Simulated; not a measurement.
# Li2N2O6, a composed functional: a self-consistent calculation at fixed positions

Program: an electronic-structure code (development build), plane waves with its own PAW datasets. The cell is a known structure type with other elements put in, at an estimated volume, with no exact symmetry. It was generated, and needn't be a real material.

## Input

Lengths are in Å, energies in eV and positions fractional. Keys for the starting density, mixing and convergence are left out.

```yaml
crystal:
  lattice:
    - [1.89549513, -4.33898345, -0.00219516]
    - [0.01749657, 2.60634179, -3.981603]
    - [5.76353824, 0.02046263, -0.01229152]
  atoms:
    - { symbol: Li, position: [0.041797, 0.049651, 0.986722] }
    - { symbol: Li, position: [0.006505, 0.533159, 0.485635] }
    - { symbol: "N", position: [0.51713, 0.806795, 0.736232] }
    - { symbol: "N", position: [0.561611, 0.319071, 0.239459] }
    - { symbol: O, position: [0.993572, 0.782659, 0.728722] }
    - { symbol: O, position: [0.474694, 0.182872, 0.746642] }
    - { symbol: O, position: [0.977891, 0.276979, 0.774169] }
    - { symbol: O, position: [0.053219, 0.223277, 0.245051] }
    - { symbol: O, position: [0.496595, 0.759682, 0.243387] }
    - { symbol: O, position: [0.98946, 0.74925, 0.282628] }
kpoints:
  mp_grid: { grid: [5, 5, 4], shift: [0.0, 0.0, 0.0] }
magnetization:
  spin_polarized: false
scf:
  occupations: { method: fermi_dirac }
  lower_state_search: "off"
hamiltonian:
  pseudopotentials: { kind: paw }
  xc: { exchange: rpw86, correlation: pbe }
basis:
  ecutwfc: 420
```

## Result

- Free energy: -4599.0105 eV per cell, -459.9010 eV per atom (its zero depends on the PAW datasets)
- Energy extrapolated to zero smearing: -4598.8317 eV per cell
- Valence electrons: 52
- k-points at the start of the run: 51
- Spin: not polarised

Electrons near each atom are the smooth valence density's integral over a sphere (radii in Å: Li 1.40, N 1.02, O 0.95). The spheres may overlap, only waves up to 11 Å⁻¹ are summed, and the values aren't ionic charges.

| Atom | Electrons |
|---|---|
| Li 1 | 5.31 |
| Li 2 | 5.36 |
| N 3 | 3.98 |
| N 4 | 3.95 |
| O 5 | 5.23 |
| O 6 | 5.27 |
| O 7 | 5.23 |
| O 8 | 5.25 |
| O 9 | 5.22 |
| O 10 | 5.27 |

Long-wave Fourier components of the smooth valence density, as its integral over the cell times exp(-iG·r), in electrons:

| h k l | d, Å | Re | Im |
|---|---|---|---|
| 0 0 1 | 5.109 | -0.79 | -0.03 |
| 1 -1 0 | 3.983 | -0.02 | -0.87 |
| 0 1 0 | 3.980 | 2.97 | 0.38 |
| 1 0 1 | 3.948 | -1.33 | -0.36 |
| 1 0 0 | 3.635 | 6.70 | -0.18 |
| 0 1 1 | 3.629 | 6.30 | 0.35 |
| 1 -1 1 | 3.604 | 5.88 | -1.72 |
| 1 -1 -1 | 2.820 | 1.50 | 5.95 |
| 0 1 -1 | 2.807 | 0.64 | -6.60 |
| 1 0 2 | 2.782 | 1.67 | 2.69 |
| 0 0 2 | 2.555 | -23.2 | 0.76 |
| 1 0 -1 | 2.471 | -0.23 | -0.39 |
| 0 1 2 | 2.459 | -1.64 | -0.84 |
| 1 -1 2 | 2.443 | -0.04 | -0.43 |

This state isn't known to be the ground state.
